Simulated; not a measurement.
# Ge4Zr2Be4, a composed functional: a self-consistent calculation at fixed positions

Program: an electronic-structure code (development build), plane waves with its own PAW datasets. The cell is a known structure type with other elements put in, then strained and with its atoms displaced. It was generated, and needn't be a real material.

## Input

Lengths are in Å, energies in eV and positions fractional. Keys for the starting density, mixing and convergence are left out.

```yaml
crystal:
  lattice:
    - [3.696607, -0.018599, 0.073631]
    - [-0.018599, 3.743284, 0.015314]
    - [0.181696, 0.037789, 9.265335]
  atoms:
    - { symbol: Ge, position: [0.245241, 0.236725, 0.36224] }
    - { symbol: Ge, position: [0.718657, 0.757794, 0.62701] }
    - { symbol: Zr, position: [0.271325, 0.236778, 0.754338] }
    - { symbol: Zr, position: [0.767127, 0.772878, 0.249176] }
    - { symbol: Be, position: [0.214051, 0.281876, 0.096568] }
    - { symbol: Be, position: [0.756778, 0.749873, 0.886715] }
    - { symbol: Ge, position: [0.745054, 0.207488, 0.991393] }
    - { symbol: Ge, position: [0.229465, 0.76877, 0.997849] }
    - { symbol: Be, position: [0.764353, 0.260625, 0.499428] }
    - { symbol: Be, position: [0.284448, 0.708726, 0.504246] }
kpoints:
  mp_grid: { grid: [4, 4, 1], shift: [0, 0, 0] }
magnetization:
  spin_polarized: false
scf:
  occupations: { method: fermi_dirac }
hamiltonian:
  pseudopotentials: { kind: paw }
  xc: { exchange: pbesol, correlation: pbesol, exx: { coeff: 0.13 } }
basis:
  ecutwfc: 420
```

## Result

The hybrid ran on the mesh above. Its free energy and density were then corrected to a 5×5×2 mesh, by adding the change that a PBEsol run showed between the two meshes.

- Free energy: -25677.6416 eV per cell, -2567.7642 eV per atom (its zero depends on the PAW datasets)
- Valence electrons: 88
- k-points at the start of the run: 10
- Spin: not polarised

Electrons near each atom are the smooth valence density's integral over a sphere (radii in Å: Ge 1.40, Zr 1.40, Be 1.31). The spheres may overlap, only waves up to 11 Å⁻¹ are summed, and the values aren't ionic charges.

| Atom | Electrons |
|---|---|
| Ge 1 | 13.50 |
| Ge 2 | 13.59 |
| Zr 3 | 10.10 |
| Zr 4 | 10.05 |
| Be 5 | 2.90 |
| Be 6 | 2.92 |
| Ge 7 | 13.85 |
| Ge 8 | 13.85 |
| Be 9 | 2.34 |
| Be 10 | 2.41 |

Long-wave Fourier components of the smooth valence density, as its integral over the cell times exp(-iG·r), in electrons:

| h k l | d, Å | Re | Im |
|---|---|---|---|
| 0 0 1 | 9.260 | 8.31 | 0.48 |
| 0 0 2 | 4.630 | 7.04 | 1.84 |
| 0 1 0 | 3.743 | 6.79 | 0.27 |
| 1 0 0 | 3.694 | -0.78 | -0.08 |
| 0 1 1 | 3.481 | 0.76 | -0.85 |
| 1 0 1 | 3.479 | -0.55 | -4.06 |
| 0 1 -1 | 3.460 | 5.74 | 0.06 |
| 1 0 -1 | 3.385 | 5.78 | 2.96 |
| 0 0 3 | 3.087 | 32.9 | 3.60 |
| 1 0 2 | 2.945 | 18.4 | 3.22 |
| 0 1 2 | 2.923 | 20.9 | 2.30 |
| 0 1 -2 | 2.899 | -17.0 | 0.70 |
| 1 0 -2 | 2.833 | -15.9 | -0.81 |
| 1 -1 0 | 2.643 | 10.2 | 1.15 |

This state isn't known to be the ground state.
